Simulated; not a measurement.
# Gd6N6Au6Se4Bi4Cl4, a composed functional: a self-consistent calculation at fixed positions

Program: an electronic-structure code (development build), plane waves with its own PAW datasets. The cell is a stack of two films. It was generated, and needn't be a real material.

## Input

Lengths are in Å, energies in eV and positions fractional. Keys for the starting density, mixing and convergence are left out.

```yaml
crystal:
  lattice:
    - [7.385358, 0.110093, -0.007629]
    - [0.056923, 3.783905, -0.04314]
    - [-0.023062, -0.2522, 22.538855]
  atoms:
    - { symbol: Gd, position: [0.742237, 0.735112, 0.17757] }
    - { symbol: Gd, position: [0.203935, 0.772189, 0.421913] }
    - { symbol: Gd, position: [0.176714, 0.740813, 0.131043] }
    - { symbol: Gd, position: [0.678684, 0.720307, 0.374858] }
    - { symbol: Gd, position: [0.575356, 0.725645, 0.023891] }
    - { symbol: Gd, position: [0.076412, 0.701127, 0.268731] }
    - { symbol: "N", position: [0.852501, 0.219193, 0.076708] }
    - { symbol: "N", position: [0.377294, 0.179973, 0.318052] }
    - { symbol: "N", position: [0.35987, 0.271048, 0.208715] }
    - { symbol: "N", position: [0.853911, 0.20849, 0.456689] }
    - { symbol: "N", position: [0.230941, 0.212005, 0.025183] }
    - { symbol: "N", position: [0.715881, 0.224468, 0.263592] }
    - { symbol: Au, position: [0.488966, 0.250096, 0.112869] }
    - { symbol: Au, position: [0.979299, 0.205386, 0.335402] }
    - { symbol: Au, position: [0.992388, 0.221237, 0.18578] }
    - { symbol: Au, position: [0.496508, 0.268202, 0.44045] }
    - { symbol: Au, position: [0.98487, 0.718213, 0.039804] }
    - { symbol: Au, position: [0.497471, 0.740452, 0.273514] }
    - { symbol: Se, position: [0.02741, 0.794934, 0.726757] }
    - { symbol: Se, position: [0.921935, 0.206499, 0.9744] }
    - { symbol: Se, position: [0.523966, 0.700187, 0.51758] }
    - { symbol: Se, position: [0.433235, 0.290751, 0.74097] }
    - { symbol: Bi, position: [0.36244, 0.7775, 0.648991] }
    - { symbol: Bi, position: [0.5825, 0.286949, 0.916821] }
    - { symbol: Bi, position: [0.890002, 0.735387, 0.54957] }
    - { symbol: Bi, position: [0.130697, 0.322198, 0.809968] }
    - { symbol: Cl, position: [0.783916, 0.792778, 0.809584] }
    - { symbol: Cl, position: [0.249474, 0.223827, 0.588318] }
    - { symbol: Cl, position: [0.265233, 0.75217, 0.889699] }
    - { symbol: Cl, position: [0.691015, 0.270444, 0.638137] }
kpoints:
  mp_grid: { grid: [3, 5, 1], shift: [0.5, 0.0, 0.0] }
magnetization:
  spin_polarized: false
scf:
  occupations: { method: fermi_dirac, width: 0.1291 }
  lower_state_search: "off"
hamiltonian:
  pseudopotentials: { kind: paw }
  xc:
    exchange: { pbe: { weight: 1.0, kappa: 0.887, mu: 0.2482 } }
    correlation: lyp
basis:
  ecutwfc: 420
```

## Result

- Free energy: -213551.8905 eV per cell, -7118.3964 eV per atom (its zero depends on the PAW datasets)
- Energy extrapolated to zero smearing: -213549.6901 eV per cell
- Valence electrons: 404
- k-points at the start of the run: 8
- Spin: not polarised

Electrons near each atom are the smooth valence density's integral over a sphere (radii in Å: Gd 1.40, N 1.02, Au 1.40, Se 1.40, Bi 1.40, Cl 1.28). The spheres may overlap, only waves up to 11 Å⁻¹ are summed, and the values aren't ionic charges.

| Atom | Electrons |
|---|---|
| Gd 1 | 16.08 |
| Gd 2 | 15.84 |
| Gd 3 | 16.21 |
| Gd 4 | 15.97 |
| Gd 5 | 15.94 |
| Gd 6 | 16.29 |
| N 7 | 4.56 |
| N 8 | 4.48 |
| N 9 | 4.47 |
| N 10 | 4.42 |
| N 11 | 4.38 |
| N 12 | 4.51 |
| Au 13 | 17.98 |
| Au 14 | 18.13 |
| Au 15 | 18.34 |
| Au 16 | 18.12 |
| Au 17 | 18.14 |
| Au 18 | 17.93 |
| Se 19 | 14.98 |
| Se 20 | 15.13 |
| Se 21 | 15.18 |
| Se 22 | 15.01 |
| Bi 23 | 12.84 |
| Bi 24 | 12.80 |
| Bi 25 | 12.58 |
| Bi 26 | 12.75 |
| Cl 27 | 6.17 |
| Cl 28 | 6.42 |
| Cl 29 | 6.26 |
| Cl 30 | 6.19 |

Long-wave Fourier components of the smooth valence density, as its integral over the cell times exp(-iG·r), in electrons:

| h k l | d, Å | Re | Im |
|---|---|---|---|
| 0 0 1 | 22.535 | 10.1 | -71.6 |
| 0 0 2 | 11.267 | -8.21 | -13.4 |
| 0 0 3 | 7.511 | 7.99 | -30.1 |
| 1 0 0 | 7.383 | -0.46 | -0.41 |
| 1 0 -1 | 7.019 | 9.45 | 18.1 |
| 1 0 1 | 7.013 | 44.9 | -1.47 |
| 1 0 -2 | 6.180 | -16.2 | 29.0 |
| 1 0 2 | 6.171 | -28.0 | 21.1 |
| 0 0 4 | 5.634 | 19.5 | 2.57 |
| 1 0 -3 | 5.269 | 24.7 | 2.83 |
| 1 0 3 | 5.261 | -10.1 | 9.86 |
| 0 0 5 | 4.507 | 8.31 | 9.09 |
| 1 0 -4 | 4.482 | 8.76 | 28.5 |
| 1 0 4 | 4.475 | 12.5 | -8.22 |

This state isn't known to be the ground state.
